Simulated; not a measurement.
# Th2Ga4, a composed functional: a self-consistent calculation at fixed positions

Program: an electronic-structure code (development build), plane waves with its own PAW datasets. The cell matches entry 1523840 of the Crystallography Open Database, at 1.027 times its volume per atom.

## Input

Lengths are in Å, energies in eV and positions fractional. Keys for the starting density, mixing and convergence are left out.

```yaml
crystal:
  lattice:
    - [-2.13766261, 2.13766261, 7.40134778]
    - [2.13766261, -2.13766261, 7.40134778]
    - [2.13766261, 2.13766261, -7.40134778]
  atoms:
    - { symbol: Th, position: [0.0, 0.0, 0.0] }
    - { symbol: Th, position: [0.75, 0.25, 0.5] }
    - { symbol: Ga, position: [0.413, 0.413, 0.0] }
    - { symbol: Ga, position: [0.163, 0.663, 0.5] }
    - { symbol: Ga, position: [0.337, 0.837, 0.5] }
    - { symbol: Ga, position: [0.587, 0.587, 0.0] }
kpoints:
  mp_grid: { grid: [5, 5, 6], shift: [0.0, 0.0, 0.5] }
magnetization:
  spin_polarized: false
scf:
  occupations: { method: fermi_dirac }
  lower_state_search: "off"
hamiltonian:
  pseudopotentials: { kind: paw }
  xc: { exchange: r2scan, correlation: pbesol }
basis:
  ecutwfc: 500
```

## Result

- Free energy: -41706.5205 eV per cell, -6951.0868 eV per atom (its zero depends on the PAW datasets)
- Energy extrapolated to zero smearing: -41706.4999 eV per cell
- Valence electrons: 76
- k-points at the start of the run: 45
- Spin: not polarised

Electrons near each atom are the smooth valence density's integral over a sphere (radii in Å: Th 1.40, Ga 1.40). The spheres may overlap, only waves up to 11 Å⁻¹ are summed, and the values aren't ionic charges.

| Atom | Electrons |
|---|---|
| Th 1 | 8.43 |
| Th 2 | 8.43 |
| Ga 3 | 12.37 |
| Ga 4 | 12.37 |
| Ga 5 | 12.37 |
| Ga 6 | 12.37 |

Long-wave Fourier components of the smooth valence density, as its integral over the cell times exp(-iG·r), in electrons:

| h k l | d, Å | Re | Im |
|---|---|---|---|
| 0 1 0 | 4.107 | -11.8 | 11.8 |
| 0 1 -1 | 4.107 | -11.8 | -11.8 |
| 1 0 0 | 4.107 | -11.8 | -11.8 |
| 1 0 -1 | 4.107 | -11.8 | 11.8 |
| 2 2 -2 | 3.701 | -12.7 | 0.00 |
| 1 2 -1 | 3.231 | 5.51 | 5.51 |
| 1 2 -2 | 3.231 | 5.51 | -5.51 |
| 2 1 -2 | 3.231 | 5.51 | 5.51 |
| 2 1 -1 | 3.231 | 5.51 | -5.51 |
| 0 2 -1 | 2.799 | 22.4 | 0.00 |
| 1 1 0 | 2.799 | 22.4 | 0.00 |
| 1 1 -2 | 2.799 | 22.4 | 0.00 |
| 2 0 -1 | 2.799 | 22.4 | 0.00 |
| 2 3 -2 | 2.434 | 16.9 | -16.9 |

This state isn't known to be the ground state.
